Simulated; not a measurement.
# F6SnCu, r2SCAN: a self-consistent calculation at fixed positions

Program: an electronic-structure code (development build), plane waves with its own PAW datasets. The cell matches entry 8103869 of the Crystallography Open Database, at 1.022 times its volume per atom.

## Input

Lengths are in Å, energies in eV and positions fractional. Keys for the starting density, mixing and convergence are left out.

```yaml
crystal:
  lattice:
    - [5.54243669, 0.0, 0.0]
    - [-2.28049666, 4.608169, 0.0]
    - [-0.2330583, -3.09124547, 4.29971421]
  atoms:
    - { symbol: F, position: [0.748, 0.118, 0.871] }
    - { symbol: F, position: [0.252, 0.882, 0.129] }
    - { symbol: F, position: [0.737, 0.876, 0.266] }
    - { symbol: F, position: [0.263, 0.124, 0.734] }
    - { symbol: Sn, position: [0.5, 0.0, 0.5] }
    - { symbol: Cu, position: [0.0, 0.0, 0.0], spin: 1.0 }
    - { symbol: F, position: [0.25, 0.497, 0.364] }
    - { symbol: F, position: [0.75, 0.503, 0.636] }
kpoints:
  mp_grid: { grid: [4, 5, 4], shift: [0.0, 0.5, 0.5] }
magnetization:
  spin_polarized: true
scf:
  occupations: { method: methfessel_paxton, width: 0.0179 }
hamiltonian:
  pseudopotentials: { kind: paw }
  xc: r2scan
basis:
  ecutwfc: 500
```

## Result

- Free energy: -17529.9862 eV per cell, -2191.2483 eV per atom (its zero depends on the PAW datasets)
- Energy extrapolated to zero smearing: -17529.9862 eV per cell
- Valence electrons: 75
- k-points at the start of the run: 40
- Spin: collinear
- Total spin moment of the cell: about 1.0 μB

Electrons near each atom are the smooth valence density's integral over a sphere (radii in Å: F 0.96, Sn 1.40, Cu 1.40). The spheres may overlap, only waves up to 11 Å⁻¹ are summed, and the values aren't ionic charges. The spin moments are the program's own, from other spheres that don't overlap.

| Atom | Electrons | Spin moment, μB |
|---|---|---|
| F 1 | 6.77 | 0.04 |
| F 2 | 6.77 | 0.04 |
| F 3 | 6.77 | 0.01 |
| F 4 | 6.77 | 0.01 |
| Sn 5 | 12.84 | 0.00 |
| Cu 6 | 18.55 | 0.81 |
| F 7 | 6.77 | 0.04 |
| F 8 | 6.77 | 0.04 |

Long-wave Fourier components of the smooth valence density, as its integral over the cell times exp(-iG·r), in electrons:

| h k l | d, Å | Re | Im |
|---|---|---|---|
| 1 0 0 | 4.663 | 4.86 | 0.00 |
| 0 1 -1 | 4.346 | 5.07 | 0.00 |
| 0 0 1 | 4.300 | 5.28 | 0.00 |
| 1 -1 0 | 4.241 | 5.90 | 0.00 |
| 1 0 -1 | 3.902 | 31.0 | 0.00 |
| 0 1 0 | 3.742 | 30.2 | 0.00 |
| 1 -1 1 | 3.739 | 30.1 | 0.00 |
| 1 1 -1 | 2.813 | 18.1 | 0.00 |
| 2 -1 0 | 2.755 | 15.6 | 0.00 |
| 1 0 1 | 2.727 | 16.1 | 0.00 |
| 0 1 -2 | 2.648 | 9.06 | 0.00 |
| 1 -1 -1 | 2.601 | 5.06 | 0.00 |
| 1 -2 1 | 2.570 | 5.70 | 0.00 |
| 2 0 -1 | 2.431 | 8.29 | 0.00 |

This state isn't known to be the ground state.
